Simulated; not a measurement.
# Se2Li4, PBE: a self-consistent calculation at fixed positions

Program: an electronic-structure code (development build), plane waves with its own PAW datasets. The cell is a crystal's, with a point defect. It was generated, and needn't be a real material.

## Input

Lengths are in Å, energies in eV and positions fractional. Keys for the starting density, mixing and convergence are left out.

```yaml
crystal:
  lattice:
    - [-3.042793, 0.006873, 2.931463]
    - [2.999809, -0.032241, 2.888479]
    - [-0.039113, 5.951593, -0.025368]
  atoms:
    - { symbol: Se, position: [0.017595, 0.944225, 0.048648] }
    - { symbol: Li, position: [0.479628, 0.497067, 0.528426] }
    - { symbol: Li, position: [0.960334, 0.498381, 0.263651] }
    - { symbol: Li, position: [0.469677, 0.995856, 0.758059] }
    - { symbol: Se, position: [0.00023, 0.532014, 0.733714] }
    - { symbol: Li, position: [0.550747, 0.010951, 0.319802] }
kpoints:
  mp_grid: { grid: [4, 4, 3], shift: [0.0, 0.5, 0.0] }
magnetization:
  spin_polarized: false
scf:
  occupations: { method: fermi_dirac }
  lower_state_search: "off"
hamiltonian:
  pseudopotentials: { kind: paw }
  xc: pbe
basis:
  ecutwfc: 420
```

## Result

- Free energy: -11759.0688 eV per cell, -1959.8448 eV per atom (its zero depends on the PAW datasets)
- Energy extrapolated to zero smearing: -11759.0409 eV per cell
- Valence electrons: 44
- k-points at the start of the run: 24
- Spin: not polarised

Electrons near each atom are the smooth valence density's integral over a sphere (radii in Å: Se 1.40, Li 1.40). The spheres may overlap, only waves up to 11 Å⁻¹ are summed, and the values aren't ionic charges.

| Atom | Electrons |
|---|---|
| Se 1 | 15.12 |
| Li 2 | 2.98 |
| Li 3 | 2.95 |
| Li 4 | 2.65 |
| Se 5 | 15.03 |
| Li 6 | 2.68 |

Long-wave Fourier components of the smooth valence density, as its integral over the cell times exp(-iG·r), in electrons:

| h k l | d, Å | Re | Im |
|---|---|---|---|
| 0 0 1 | 5.951 | 8.57 | 8.08 |
| 1 0 0 | 4.222 | 21.8 | -0.95 |
| 0 1 0 | 4.161 | -0.52 | 6.82 |
| 1 0 1 | 3.448 | 13.5 | 4.33 |
| 1 0 -1 | 3.439 | 11.3 | -6.96 |
| 0 1 -1 | 3.435 | 14.5 | 16.8 |
| 0 1 1 | 3.386 | 11.8 | -9.30 |
| 1 -1 0 | 3.021 | -4.43 | -7.16 |
| 0 0 2 | 2.975 | -4.73 | -7.38 |
| 1 1 0 | 2.910 | -3.40 | 4.78 |
| 1 -1 1 | 2.708 | 9.54 | -15.1 |
| 1 -1 -1 | 2.679 | 7.85 | 6.32 |
| 1 1 -1 | 2.623 | 9.89 | 12.2 |
| 1 1 1 | 2.605 | 8.41 | -9.21 |

This state isn't known to be the ground state.
